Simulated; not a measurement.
# Ag2Cd4Au2, a composed functional: a self-consistent calculation at fixed positions

Program: an electronic-structure code (development build), plane waves with its own PAW datasets. The cell is strained, with displaced atoms. It was generated, and needn't be a real material.

## Input

Lengths are in Å, energies in eV and positions fractional. Keys for the starting density, mixing and convergence are left out.

```yaml
crystal:
  lattice:
    - [-3.45281, 6.590989, 3.282621]
    - [3.302774, -0.069998, 3.272582]
    - [3.344931, 3.297633, -0.112155]
  atoms:
    - { symbol: Ag, position: [0.973371, 0.981234, 0.020109] }
    - { symbol: Ag, position: [0.510815, 0.519571, 0.982757] }
    - { symbol: Cd, position: [0.12507, 0.378118, 0.234164] }
    - { symbol: Cd, position: [0.596365, 0.920018, 0.219281] }
    - { symbol: Cd, position: [0.381799, 0.084231, 0.812927] }
    - { symbol: Cd, position: [0.86219, 0.642604, 0.779185] }
    - { symbol: Au, position: [0.253147, 0.791305, 0.478874] }
    - { symbol: Au, position: [0.761676, 0.220251, 0.483847] }
kpoints:
  mp_grid: { grid: [3, 5, 5], shift: [0.0, 0.5, 0.0] }
magnetization:
  spin_polarized: false
scf:
  occupations: { method: fermi_dirac }
  lower_state_search: "off"
hamiltonian:
  pseudopotentials: { kind: paw }
  xc: { exchange: r2scan, correlation: pbe }
basis:
  ecutwfc: 500
```

## Result

- Free energy: -74602.4982 eV per cell, -9325.3123 eV per atom (its zero depends on the PAW datasets)
- Energy extrapolated to zero smearing: -74602.4672 eV per cell
- Valence electrons: 156
- k-points at the start of the run: 38
- Spin: not polarised

Electrons near each atom are the smooth valence density's integral over a sphere (radii in Å: Ag 1.40, Cd 1.40, Au 1.40). The spheres may overlap, only waves up to 11 Å⁻¹ are summed, and the values aren't ionic charges.

| Atom | Electrons |
|---|---|
| Ag 1 | 18.10 |
| Ag 2 | 18.20 |
| Cd 3 | 18.78 |
| Cd 4 | 18.91 |
| Cd 5 | 18.87 |
| Cd 6 | 18.89 |
| Au 7 | 17.94 |
| Au 8 | 17.93 |

Long-wave Fourier components of the smooth valence density, as its integral over the cell times exp(-iG·r), in electrons:

| h k l | d, Å | Re | Im |
|---|---|---|---|
| 1 0 0 | 7.731 | -3.07 | 3.13 |
| 1 0 1 | 4.039 | -9.50 | -0.41 |
| 0 1 0 | 4.017 | 12.6 | 4.39 |
| 0 1 1 | 3.982 | -9.10 | -0.21 |
| 0 0 1 | 3.925 | 14.6 | -4.70 |
| 2 0 0 | 3.866 | 4.71 | 6.19 |
| 1 -1 0 | 3.860 | -6.79 | 1.15 |
| 1 1 1 | 3.752 | -7.09 | 0.66 |
| 1 -1 -1 | 3.360 | -4.22 | -10.9 |
| 1 1 0 | 3.328 | -5.72 | -1.68 |
| 2 0 1 | 3.313 | -1.29 | 1.05 |
| 1 0 -1 | 3.131 | -0.37 | 4.12 |
| 2 -1 0 | 3.075 | 6.75 | 5.27 |
| 2 1 1 | 2.982 | 6.19 | 5.14 |

This state isn't known to be the ground state.
